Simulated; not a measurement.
# K4Br3Cl, a composed functional: a self-consistent calculation at fixed positions

Program: an electronic-structure code (development build), plane waves with its own PAW datasets. The cell is a crystal's, with a point defect. It was generated, and needn't be a real material.

## Input

Lengths are in Å, energies in eV and positions fractional. Keys for the starting density, mixing and convergence are left out.

```yaml
crystal:
  lattice:
    - [6.545419, 0.083265, -0.024249]
    - [0.083265, 6.521108, 0.003369]
    - [-0.024249, 0.003369, 6.625687]
  atoms:
    - { symbol: K, position: [0.999716, 0.99821, 0.998535] }
    - { symbol: K, position: [0.515604, 0.519233, 0.986256] }
    - { symbol: K, position: [0.516604, 0.02426, 0.485386] }
    - { symbol: K, position: [0.005517, 0.503358, 0.498629] }
    - { symbol: Br, position: [0.01257, 0.499504, 0.013655] }
    - { symbol: Cl, position: [0.983262, 0.999922, 0.489373] }
    - { symbol: Br, position: [0.511955, 0.005114, 0.98559] }
    - { symbol: Br, position: [0.475774, 0.497126, 0.512805] }
kpoints:
  mp_grid: { grid: [3, 3, 3], shift: [0.0, 0.0, 0.0] }
magnetization:
  spin_polarized: false
scf:
  occupations: { method: fermi_dirac }
  lower_state_search: "off"
hamiltonian:
  pseudopotentials: { kind: paw }
  xc: { exchange: { b88: 0.46, pbe: 0.54 }, correlation: pbesol }
basis:
  ecutwfc: 420
```

## Result

- Free energy: -15656.6862 eV per cell, -1957.0858 eV per atom (its zero depends on the PAW datasets)
- Energy extrapolated to zero smearing: -15656.6862 eV per cell
- Valence electrons: 64
- k-points at the start of the run: 14
- Spin: not polarised

Electrons near each atom are the smooth valence density's integral over a sphere (radii in Å: K 1.40, Br 1.40, Cl 1.28). The spheres may overlap, only waves up to 11 Å⁻¹ are summed, and the values aren't ionic charges.

| Atom | Electrons |
|---|---|
| K 1 | 7.82 |
| K 2 | 7.84 |
| K 3 | 7.83 |
| K 4 | 7.83 |
| Br 5 | 6.12 |
| Cl 6 | 6.21 |
| Br 7 | 6.12 |
| Br 8 | 6.13 |

Long-wave Fourier components of the smooth valence density, as its integral over the cell times exp(-iG·r), in electrons:

| h k l | d, Å | Re | Im |
|---|---|---|---|
| 0 0 1 | 6.625 | -0.27 | 0.06 |
| 1 0 0 | 6.544 | 0.37 | 1.01 |
| 0 1 0 | 6.519 | 0.23 | -0.31 |
| 1 1 0 | 4.678 | 0.44 | 3.09 |
| 1 0 -1 | 4.673 | -0.51 | 2.00 |
| 0 1 1 | 4.650 | -0.41 | 0.72 |
| 0 1 -1 | 4.644 | -0.13 | 2.63 |
| 1 0 1 | 4.639 | -0.43 | -1.24 |
| 1 -1 0 | 4.561 | 0.40 | 1.72 |
| 1 1 -1 | 3.830 | 6.51 | -4.72 |
| 1 1 1 | 3.814 | 6.96 | -2.40 |
| 1 -1 -1 | 3.767 | 7.15 | -1.42 |
| 1 -1 1 | 3.746 | 7.10 | 0.94 |
| 0 0 2 | 3.313 | 36.1 | 2.16 |

This state isn't known to be the ground state.
